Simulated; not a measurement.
# Fe2Cl4, PBE: a self-consistent calculation at fixed positions

Program: an electronic-structure code (development build), plane waves with its own PAW datasets. The cell is a known structure type with other elements put in, then strained and with its atoms displaced. It was generated, and needn't be a real material.

## Input

Lengths are in Å, energies in eV and positions fractional. Keys for the starting density, mixing and convergence are left out.

```yaml
crystal:
  lattice:
    - [4.260612, -0.030205, 0.055815]
    - [-0.064035, 9.113132, 0.031005]
    - [0.049117, 0.01287, 3.70019]
  atoms:
    - { symbol: Fe, position: [0.993009, 0.100945, 0.518935] }
    - { symbol: Fe, position: [0.507766, 0.892547, 0.001482] }
    - { symbol: Cl, position: [0.980872, 0.913418, 0.984314] }
    - { symbol: Cl, position: [0.474771, 0.076863, 0.48673] }
    - { symbol: Cl, position: [0.001196, 0.293308, 0.993808] }
    - { symbol: Cl, position: [0.49433, 0.695122, 0.51675] }
kpoints:
  mp_grid: { grid: [4, 2, 5], shift: [0.0, 0.5, 0.0] }
magnetization:
  spin_polarized: false
scf:
  occupations: { method: fermi_dirac }
  lower_state_search: "off"
hamiltonian:
  pseudopotentials: { kind: paw }
  xc: pbe
basis:
  ecutwfc: 420
```

## Result

- Free energy: -13279.2119 eV per cell, -2213.2020 eV per atom (its zero depends on the PAW datasets)
- Energy extrapolated to zero smearing: -13279.0959 eV per cell
- Valence electrons: 60
- k-points at the start of the run: 20
- Spin: not polarised

Electrons near each atom are the smooth valence density's integral over a sphere (radii in Å: Fe 1.40, Cl 1.28). The spheres may overlap, only waves up to 11 Å⁻¹ are summed, and the values aren't ionic charges.

| Atom | Electrons |
|---|---|
| Fe 1 | 15.79 |
| Fe 2 | 15.82 |
| Cl 3 | 6.49 |
| Cl 4 | 6.46 |
| Cl 5 | 6.10 |
| Cl 6 | 6.09 |

Long-wave Fourier components of the smooth valence density, as the integral over the cell of the density times exp(-iG·r), in electrons:

| h k l | d, Å | Re | Im |
|---|---|---|---|
| 0 1 0 | 9.112 | 31.4 | 0.69 |
| 0 2 0 | 4.556 | 3.80 | -0.01 |
| 1 0 0 | 4.259 | 0.03 | 0.84 |
| 1 -1 0 | 3.880 | 1.10 | 20.8 |
| 1 1 0 | 3.838 | -0.05 | -19.0 |
| 0 0 1 | 3.699 | 0.11 | 2.11 |
| 0 1 1 | 3.436 | 0.24 | 11.8 |
| 0 1 -1 | 3.419 | -0.39 | 9.87 |
| 1 -2 0 | 3.134 | 1.29 | 12.5 |
| 1 2 0 | 3.090 | -0.76 | -12.0 |
| 0 3 0 | 3.037 | -2.88 | 0.10 |
| 0 2 1 | 2.882 | -0.46 | 30.7 |
| 0 2 -1 | 2.862 | -2.48 | 30.5 |
| 1 0 1 | 2.830 | -9.51 | 2.87 |

This state isn't known to be the ground state. Spin polarisation was switched off, and a magnetic state may lie much lower.
